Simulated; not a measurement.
# RuZrSi, a composed functional: a self-consistent calculation at fixed positions

Program: an electronic-structure code (development build), plane waves with its own PAW datasets. The cell is a known structure type with other elements put in, at an estimated volume. It was generated, and needn't be a real material.

## Input

Lengths are in Å, energies in eV and positions fractional. Keys for the starting density, mixing and convergence are left out.

```yaml
crystal:
  lattice:
    - [0.0, 2.896169, 2.896169]
    - [2.896169, 0.0, 2.896169]
    - [2.896169, 2.896169, 0.0]
  atoms:
    - { symbol: Ru, position: [0.5, 0.5, 0.5] }
    - { symbol: Zr, position: [0.25, 0.25, 0.25] }
    - { symbol: Si, position: [0.0, 0.0, 0.0] }
kpoints:
  mp_grid: { grid: [3, 3, 3], shift: [0, 0, 0] }
magnetization:
  spin_polarized: false
scf:
  occupations: { method: fermi_dirac }
hamiltonian:
  pseudopotentials: { kind: paw }
  xc:
    exchange: pbe
    correlation: pbe
    exx: { coeff: 0.156, omega: 0.324 }
basis:
  ecutwfc: 420
```

## Result

The hybrid ran on the mesh above. Its free energy and density were then corrected to a 5×5×5 mesh, by adding the change that a PBE run showed between the two meshes.

- Free energy: -10699.5495 eV per cell, -3566.5165 eV per atom (its zero depends on the PAW datasets)
- Valence electrons: 32
- k-points at the start of the run: 4
- Spin: not polarised

Electrons near each atom are the smooth valence density's integral over a sphere (radii in Å: Ru 1.40, Zr 1.40, Si 1.40). The spheres may overlap, only waves up to 11 Å⁻¹ are summed, and the values aren't ionic charges.

| Atom | Electrons |
|---|---|
| Ru 1 | 15.53 |
| Zr 2 | 10.89 |
| Si 3 | 3.73 |

Long-wave Fourier components of the smooth valence density, as the integral over the cell of the density times exp(-iG·r), in electrons:

| h k l | d, Å | Re | Im |
|---|---|---|---|
| 0 0 1 | 3.344 | -9.20 | -6.70 |
| 0 1 0 | 3.344 | -9.20 | -6.70 |
| 1 0 0 | 3.344 | -9.20 | -6.70 |
| 1 1 1 | 3.344 | -9.20 | 6.70 |
| 0 1 1 | 2.896 | 4.59 | 0.00 |
| 1 0 1 | 2.896 | 4.59 | 0.00 |
| 1 1 0 | 2.896 | 4.59 | 0.00 |
| 1 2 1 | 2.048 | 9.41 | 0.00 |
| 2 1 1 | 2.048 | 9.41 | 0.00 |
| 0 1 -1 | 2.048 | 9.41 | 0.00 |
| 1 0 -1 | 2.048 | 9.41 | 0.00 |
| 1 1 2 | 2.048 | 9.41 | 0.00 |
| 1 -1 0 | 2.048 | 9.41 | 0.00 |
| 0 1 2 | 1.746 | -4.59 | 2.23 |

This state isn't known to be the ground state.
